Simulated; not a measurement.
# Ca4Se4, BLYP: a self-consistent calculation at fixed positions

Program: an electronic-structure code (development build), plane waves with its own PAW datasets. The cell is strained, with displaced atoms. It was generated, and needn't be a real material.

## Input

Lengths are in Å, energies in eV and positions fractional. Keys for the starting density, mixing and convergence are left out.

```yaml
crystal:
  lattice:
    - [-5.969201, 0.025446, 0.032413]
    - [-0.032413, -0.018618, 6.225176]
    - [2.942948, 5.968321, 3.077764]
  atoms:
    - { symbol: Ca, position: [0.994701, 0.016592, 0.992544] }
    - { symbol: Ca, position: [0.506237, 0.438712, 0.060522] }
    - { symbol: Ca, position: [0.741531, 0.797877, 0.476395] }
    - { symbol: Ca, position: [0.210137, 0.255227, 0.535866] }
    - { symbol: Se, position: [0.759308, 0.182769, 0.511596] }
    - { symbol: Se, position: [0.230676, 0.758358, 0.546663] }
    - { symbol: Se, position: [0.106704, 0.421229, 0.077757] }
    - { symbol: Se, position: [0.454904, 0.956624, 0.961142] }
kpoints:
  mp_grid: { grid: [4, 3, 3], shift: [0.5, 0.0, 0.5] }
magnetization:
  spin_polarized: false
scf:
  occupations: { method: fermi_dirac }
  lower_state_search: "off"
hamiltonian:
  pseudopotentials: { kind: paw }
  xc: blyp
basis:
  ecutwfc: 420
```

## Result

- Free energy: -29225.4421 eV per cell, -3653.1803 eV per atom (its zero depends on the PAW datasets)
- Energy extrapolated to zero smearing: -29225.4421 eV per cell
- Valence electrons: 104
- k-points at the start of the run: 18
- Spin: not polarised

Electrons near each atom are the smooth valence density's integral over a sphere (radii in Å: Ca 1.40, Se 1.40). The spheres may overlap, only waves up to 11 Å⁻¹ are summed, and the values aren't ionic charges.

| Atom | Electrons |
|---|---|
| Ca 1 | 8.38 |
| Ca 2 | 8.61 |
| Ca 3 | 8.52 |
| Ca 4 | 8.56 |
| Se 5 | 15.27 |
| Se 6 | 15.08 |
| Se 7 | 15.19 |
| Se 8 | 15.14 |

Long-wave Fourier components of the smooth valence density, as its integral over the cell times exp(-iG·r), in electrons:

| h k l | d, Å | Re | Im |
|---|---|---|---|
| 0 0 1 | 5.990 | -1.79 | -0.12 |
| 0 1 0 | 5.538 | 10.4 | -5.92 |
| 0 1 1 | 5.510 | -10.9 | 6.27 |
| 1 0 0 | 5.361 | 1.61 | -12.0 |
| 1 0 -1 | 5.324 | -9.68 | -7.87 |
| 1 1 0 | 4.331 | 1.22 | 3.14 |
| 1 -1 -1 | 4.285 | 1.80 | 7.45 |
| 1 1 1 | 3.513 | -16.1 | -3.10 |
| 1 1 -1 | 3.507 | -22.7 | -13.1 |
| 1 -1 0 | 3.503 | -15.4 | 16.7 |
| 1 -1 -2 | 3.468 | -19.4 | 10.4 |
| 0 1 -1 | 3.371 | 0.20 | -15.3 |
| 0 1 2 | 3.352 | 5.88 | 14.6 |
| 1 0 1 | 3.332 | -3.48 | -13.7 |

This state isn't known to be the ground state.
